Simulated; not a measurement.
# F6Rb2Cu, r2SCAN +U: a self-consistent calculation at fixed positions

Program: an electronic-structure code (development build), plane waves with its own PAW datasets. The cell is a known structure type with other elements put in, at an estimated volume. It was generated, and needn't be a real material.

## Input

Lengths are in Å, energies in eV and positions fractional. Keys for the starting density, mixing and convergence are left out.

```yaml
crystal:
  lattice:
    - [0.0, 4.205219, 4.205219]
    - [4.205219, 0.0, 4.205219]
    - [4.205219, 4.205219, 0.0]
  atoms:
    - { symbol: F, position: [0.805, 0.195, 0.195] }
    - { symbol: F, position: [0.195, 0.805, 0.195] }
    - { symbol: F, position: [0.195, 0.805, 0.805] }
    - { symbol: F, position: [0.805, 0.195, 0.805] }
    - { symbol: F, position: [0.195, 0.195, 0.805] }
    - { symbol: F, position: [0.805, 0.805, 0.195] }
    - { symbol: Rb, position: [0.25, 0.25, 0.25] }
    - { symbol: Rb, position: [0.75, 0.75, 0.75] }
    - { symbol: Cu, position: [0.0, 0.0, 0.0] }
kpoints:
  mp_grid: { grid: [4, 4, 4], shift: [0.0, 0.0, 0.0] }
magnetization:
  spin_polarized: true
scf:
  occupations: { method: fermi_dirac }
hamiltonian:
  pseudopotentials: { kind: paw }
  xc: r2scan
  hubbard:
    projectors: all-electron-ortho-atomic
    sites:
      - { species: Cu, l: d, u_eff: 5.44 }
      - { species: F, l: p, u_eff: 0.0 }
    v: [{ species: [Cu, F], l: [d, p], v: 0.9, r_cut: 1.968 }]
basis:
  ecutwfc: 500
```

## Result

- Free energy: -18043.7564 eV per cell, -2004.8618 eV per atom (its zero depends on the PAW datasets)
- Energy extrapolated to zero smearing: -18043.6927 eV per cell
- Valence electrons: 79
- k-points at the start of the run: 8
- Spin: collinear
- Total spin moment of the cell: about 1.0 μB

Electrons near each atom are the smooth valence density's integral over a sphere (radii in Å: F 0.96, Rb 1.40, Cu 1.40). The spheres may overlap, only waves up to 11 Å⁻¹ are summed, and the values aren't ionic charges. The spin moments are the program's own, from other spheres that don't overlap.

| Atom | Electrons | Spin moment, μB |
|---|---|---|
| F 1 | 6.84 | 0.04 |
| F 2 | 6.84 | 0.04 |
| F 3 | 6.84 | 0.04 |
| F 4 | 6.84 | 0.04 |
| F 5 | 6.84 | 0.04 |
| F 6 | 6.84 | 0.04 |
| Rb 7 | 7.47 | 0.00 |
| Rb 8 | 7.47 | 0.00 |
| Cu 9 | 24.48 | 0.71 |

Long-wave Fourier components of the smooth valence density, as its integral over the cell times exp(-iG·r), in electrons:

| h k l | d, Å | Re | Im |
|---|---|---|---|
| 0 0 1 | 4.856 | 29.6 | 0.00 |
| 0 1 0 | 4.856 | 29.6 | 0.00 |
| 1 0 0 | 4.856 | 29.6 | 0.00 |
| 1 1 1 | 4.856 | 29.6 | 0.00 |
| 0 1 1 | 4.205 | 19.7 | 0.00 |
| 1 0 1 | 4.205 | 19.7 | 0.00 |
| 1 1 0 | 4.205 | 19.7 | 0.00 |
| 0 1 -1 | 2.974 | 16.4 | 0.00 |
| 1 0 -1 | 2.974 | 16.4 | 0.00 |
| 1 1 2 | 2.974 | 16.4 | 0.00 |
| 1 2 1 | 2.974 | 16.4 | 0.00 |
| 1 -1 0 | 2.974 | 16.4 | 0.00 |
| 2 1 1 | 2.974 | 16.4 | 0.00 |
| 0 1 2 | 2.536 | 11.2 | 0.00 |

A later search on this cell and these settings reached a state 9.1 meV per atom lower, so the state above isn't the ground state.
